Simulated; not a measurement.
# Cd2Ge2Li4S8, r2SCAN: a self-consistent calculation at fixed positions

Program: an electronic-structure code (development build), plane waves with its own PAW datasets. The cell is disordered. It was generated, and needn't be a real material.

## Input

Lengths are in Å, energies in eV and positions fractional. Keys for the starting density, mixing and convergence are left out.

```yaml
crystal:
  lattice:
    - [7.599659, -0.562224, 0.395789]
    - [0.690447, 7.289377, 0.204968]
    - [0.16996, 0.038349, 6.66352]
  atoms:
    - { symbol: Cd, position: [0.057489, 0.584991, 0.548007] }
    - { symbol: Cd, position: [0.530083, 0.639654, 0.120294] }
    - { symbol: Ge, position: [0.733195, 0.340743, 0.911652] }
    - { symbol: Ge, position: [0.360495, 0.016374, 0.120709] }
    - { symbol: Li, position: [0.251606, 0.206467, 0.490011] }
    - { symbol: Li, position: [0.396646, 0.817267, 0.517882] }
    - { symbol: Li, position: [0.069777, 0.159905, 0.901041] }
    - { symbol: Li, position: [0.568187, 0.439942, 0.535601] }
    - { symbol: S, position: [0.770483, 0.936387, 0.977574] }
    - { symbol: S, position: [0.175464, 0.792054, 0.883383] }
    - { symbol: S, position: [0.783617, 0.877887, 0.562782] }
    - { symbol: S, position: [0.530085, 0.091646, 0.741994] }
    - { symbol: S, position: [0.950328, 0.308877, 0.276064] }
    - { symbol: S, position: [0.02229, 0.890321, 0.241858] }
    - { symbol: S, position: [0.651525, 0.124672, 0.30456] }
    - { symbol: S, position: [0.302611, 0.452765, 0.857668] }
kpoints:
  mp_grid: { grid: [3, 3, 3], shift: [0.5, 0.5, 0.5] }
magnetization:
  spin_polarized: false
scf:
  occupations: { method: fermi_dirac }
  lower_state_search: "off"
hamiltonian:
  pseudopotentials: { kind: paw }
  xc: r2scan
basis:
  ecutwfc: 500
```

## Result

- Free energy: -33206.6882 eV per cell, -2075.4180 eV per atom (its zero depends on the PAW datasets)
- Energy extrapolated to zero smearing: -33206.5490 eV per cell
- Valence electrons: 128
- k-points at the start of the run: 14
- Spin: not polarised

Electrons near each atom are the smooth valence density's integral over a sphere (radii in Å: Cd 1.40, Ge 1.40, Li 1.40, S 1.32). The spheres may overlap, only waves up to 11 Å⁻¹ are summed, and the values aren't ionic charges.

| Atom | Electrons |
|---|---|
| Cd 1 | 18.50 |
| Cd 2 | 18.59 |
| Ge 3 | 12.40 |
| Ge 4 | 12.51 |
| Li 5 | 2.32 |
| Li 6 | 2.40 |
| Li 7 | 2.43 |
| Li 8 | 2.35 |
| S 9 | 4.99 |
| S 10 | 5.07 |
| S 11 | 5.00 |
| S 12 | 5.09 |
| S 13 | 5.05 |
| S 14 | 4.99 |
| S 15 | 5.04 |
| S 16 | 5.05 |

Long-wave Fourier components of the smooth valence density, as the integral over the cell of the density times exp(-iG·r), in electrons:

| h k l | d, Å | Re | Im |
|---|---|---|---|
| 1 0 0 | 7.607 | -8.08 | 2.49 |
| 0 1 0 | 7.319 | -5.94 | 9.24 |
| 0 0 1 | 6.642 | 15.3 | -6.87 |
| 1 1 0 | 5.326 | 2.65 | -1.32 |
| 1 -1 0 | 5.224 | -19.2 | -3.08 |
| 1 0 1 | 5.203 | -28.8 | 17.7 |
| 0 1 1 | 5.005 | 15.7 | -15.3 |
| 0 1 -1 | 4.836 | 2.40 | 4.16 |
| 1 0 -1 | 4.825 | -26.0 | -4.88 |
| 1 1 1 | 4.324 | 0.25 | -29.8 |
| 1 -1 1 | 4.162 | 17.0 | -11.3 |
| 1 -1 -1 | 4.052 | 7.29 | 10.8 |
| 1 1 -1 | 4.005 | 41.6 | -26.4 |
| 2 0 0 | 3.803 | 11.5 | -10.3 |

This state isn't known to be the ground state.
